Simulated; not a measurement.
# VH2, PBE: a self-consistent calculation at fixed positions

Program: an electronic-structure code (development build), plane waves with its own PAW datasets. The cell is strained, with displaced atoms. It was generated, and needn't be a real material.

## Input

Lengths are in Å, energies in eV and positions fractional. Keys for the starting density, mixing and convergence are left out.

```yaml
crystal:
  lattice:
    - [-0.023106, 2.108106, 2.151584]
    - [2.145506, -0.014004, 2.142482]
    - [2.133024, 2.086522, -0.001522]
  atoms:
    - { symbol: V, position: [0.055536, 0.900433, 0.039643] }
    - { symbol: H, position: [0.251742, 0.259592, 0.287954] }
    - { symbol: H, position: [0.733809, 0.813319, 0.703272] }
kpoints:
  mp_grid: { grid: [7, 7, 7], shift: [0.5, 0.0, 0.0] }
magnetization:
  spin_polarized: false
scf:
  occupations: { method: fermi_dirac }
  lower_state_search: "off"
hamiltonian:
  pseudopotentials: { kind: paw }
  xc: pbe
basis:
  ecutwfc: 420
```

## Result

- Free energy: -2944.2589 eV per cell, -981.4196 eV per atom (its zero depends on the PAW datasets)
- Energy extrapolated to zero smearing: -2944.2316 eV per cell
- Valence electrons: 15
- k-points at the start of the run: 172
- Spin: not polarised

Electrons near each atom are the smooth valence density's integral over a sphere (radii in Å: V 1.40, H 0.66). The spheres may overlap, only waves up to 11 Å⁻¹ are summed, and the values aren't ionic charges.

| Atom | Electrons |
|---|---|
| V 1 | 12.63 |
| H 2 | 0.78 |
| H 3 | 0.77 |

Long-wave Fourier components of the smooth valence density, as its integral over the cell times exp(-iG·r), in electrons:

| h k l | d, Å | Re | Im |
|---|---|---|---|
| 1 0 0 | 2.485 | 6.63 | -2.45 |
| 0 1 0 | 2.471 | 5.90 | 4.13 |
| 0 0 1 | 2.451 | 6.49 | -1.75 |
| 1 1 1 | 2.449 | 7.21 | 0.17 |
| 0 1 1 | 2.151 | 4.78 | 2.49 |
| 1 1 0 | 2.148 | 4.97 | 1.88 |
| 1 0 1 | 2.104 | 4.06 | -3.49 |
| 1 0 -1 | 1.523 | 4.40 | -0.38 |
| 1 -1 0 | 1.517 | 2.71 | -3.01 |
| 1 2 1 | 1.516 | 3.58 | 2.10 |
| 2 1 1 | 1.506 | 4.16 | -1.26 |
| 0 1 -1 | 1.500 | 2.92 | 2.73 |
| 1 1 2 | 1.492 | 4.14 | -0.88 |
| 1 -1 -1 | 1.302 | 2.06 | -1.84 |

This state isn't known to be the ground state.
